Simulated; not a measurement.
# NbBi, a composed functional: a self-consistent calculation at fixed positions

Program: an electronic-structure code (development build), plane waves with its own PAW datasets. The system is an isolated atom, molecule or cluster in a periodic box.

## Input

Lengths are in Å, energies in eV and positions fractional. Keys for the starting density, mixing and convergence are left out.

```yaml
crystal:
  lattice:
    - [8.350138, 0.0, 0.0]
    - [0.0, 11.313763, 0.0]
    - [0.0, 0.0, 12.36837]
  atoms:
    - { symbol: Nb, position: [0.494303498, 0.632158041, 0.659621286], spin: 5.0 }
    - { symbol: Bi, position: [0.505696502, 0.367841959, 0.340378714], spin: -3.0 }
kpoints:
  mp_grid: { grid: [1, 1, 1], shift: [0.0, 0.0, 0.0] }
magnetization:
  spin_polarized: true
scf:
  occupations: { method: fermi_dirac }
hamiltonian:
  pseudopotentials: { kind: paw }
  xc: { exchange: r2scan, correlation: pbe }
basis:
  ecutwfc: 500
```

## Result

- Free energy: -16963.4994 eV per cell, -8481.7497 eV per atom (its zero depends on the PAW datasets)
- Energy extrapolated to zero smearing: -16963.4867 eV per cell
- Valence electrons: 28
- k-points at the start of the run: 1
- Spin: collinear
- Total spin moment of the cell: about 2.0 μB

Electrons near each atom are the smooth valence density's integral over a sphere (radii in Å: Nb 1.40, Bi 1.40). The spheres may overlap, only waves up to 11 Å⁻¹ are summed, and the values aren't ionic charges. The spin moments are the program's own, from other spheres that don't overlap.

| Atom | Electrons | Spin moment, μB |
|---|---|---|
| Nb 1 | 11.11 | 4.49 |
| Bi 2 | 12.67 | -2.56 |

Long-wave Fourier components of the smooth valence density, as its integral over the cell times exp(-iG·r), in electrons:

| h k l | d, Å | Re | Im |
|---|---|---|---|
| 0 0 1 | 12.368 | -14.4 | -1.68 |
| 0 1 0 | 11.314 | -17.9 | -1.45 |
| 1 0 0 | 8.350 | -25.3 | 0.07 |
| 0 1 1 | 8.348 | -6.52 | 1.84 |
| 0 1 -1 | 8.348 | 25.0 | -0.32 |
| 1 0 1 | 6.921 | 13.8 | 1.53 |
| 1 0 -1 | 6.921 | 12.3 | -1.52 |
| 1 1 0 | 6.718 | 16.9 | 1.23 |
| 1 -1 0 | 6.718 | 15.6 | -1.41 |
| 0 0 2 | 6.184 | -9.84 | 1.57 |
| 1 1 1 | 5.904 | 5.15 | -1.66 |
| 1 1 -1 | 5.904 | -22.7 | 0.33 |
| 1 -1 1 | 5.904 | -22.8 | -0.24 |
| 1 -1 -1 | 5.904 | 6.73 | 1.67 |

This state isn't known to be the ground state.
